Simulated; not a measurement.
# Ti2Ge2Sm2, PBE +U: a self-consistent calculation at fixed positions

Program: an electronic-structure code (development build), plane waves with its own PAW datasets. The cell is a known structure type with other elements put in, at an estimated volume. It was generated, and needn't be a real material.

## Input

Lengths are in Å, energies in eV and positions fractional. Keys for the starting density, mixing and convergence are left out.

```yaml
crystal:
  lattice:
    - [4.15688913, 0.0, 0.0]
    - [0.0, 4.15688913, 0.0]
    - [0.0, 0.0, 7.92539789]
  atoms:
    - { symbol: Ti, position: [0.75, 0.25, 0.0], spin: 1.0 }
    - { symbol: Ti, position: [0.25, 0.75, 0.0], spin: 1.0 }
    - { symbol: Ge, position: [0.25, 0.25, 0.225], spin: 0.0 }
    - { symbol: Ge, position: [0.75, 0.75, 0.775], spin: 0.0 }
    - { symbol: Sm, position: [0.25, 0.25, 0.652], spin: 5.0 }
    - { symbol: Sm, position: [0.75, 0.75, 0.348], spin: 5.0 }
kpoints:
  mp_grid: { grid: [4, 4, 3], shift: [0.0, 0.0, 0.5] }
magnetization:
  spin_polarized: true
scf:
  occupations: { method: fermi_dirac }
hamiltonian:
  pseudopotentials: { kind: paw }
  xc: pbe
  hubbard:
    projectors: all-electron-ortho-atomic
    sites:
      - { species: Sm, l: f, u_eff: 6.48 }
      - { species: Ti, l: d, u_eff: 5.16 }
basis:
  ecutwfc: 420
```

## Result

- Free energy: -30072.2764 eV per cell, -5012.0461 eV per atom (its zero depends on the PAW datasets)
- Energy extrapolated to zero smearing: -30072.2443 eV per cell
- Valence electrons: 84
- k-points at the start of the run: 26 (the crystal's symmetry wasn't imposed)
- Spin: collinear
- Total spin moment of the cell: about 16.1 μB

Electrons near each atom are the smooth valence density's integral over a sphere (radii in Å: Ti 1.40, Ge 1.40, Sm 1.40). The spheres may overlap, only waves up to 11 Å⁻¹ are summed, and the values aren't ionic charges. The spin moments are the program's own, from other spheres that don't overlap.

| Atom | Electrons | Spin moment, μB |
|---|---|---|
| Ti 1 | 10.85 | 1.52 |
| Ti 2 | 10.85 | 1.52 |
| Ge 3 | 13.17 | -0.17 |
| Ge 4 | 13.17 | -0.17 |
| Sm 5 | 13.92 | 5.92 |
| Sm 6 | 13.92 | 5.92 |

Long-wave Fourier components of the smooth valence density, as its integral over the cell times exp(-iG·r), in electrons:

| h k l | d, Å | Re | Im |
|---|---|---|---|
| 0 0 1 | 7.925 | 9.50 | 0.00 |
| 0 0 2 | 3.963 | -11.4 | 0.00 |
| 0 1 1 | 3.681 | -4.38 | 0.00 |
| 0 1 -1 | 3.681 | 4.41 | 0.00 |
| 1 0 1 | 3.681 | -4.39 | 0.00 |
| 1 0 -1 | 3.681 | 4.40 | 0.00 |
| 1 1 0 | 2.939 | -22.3 | 0.00 |
| 1 -1 0 | 2.939 | 22.3 | 0.00 |
| 0 1 2 | 2.868 | -21.9 | 0.00 |
| 0 1 -2 | 2.868 | 21.9 | 0.00 |
| 1 0 2 | 2.868 | -21.9 | 0.00 |
| 1 0 -2 | 2.868 | 21.9 | 0.00 |
| 1 1 1 | 2.756 | 20.2 | 0.00 |
| 1 1 -1 | 2.756 | 20.2 | 0.00 |

This state isn't known to be the ground state. An open f shell has many self-consistent states, and a run often ends in a higher one.
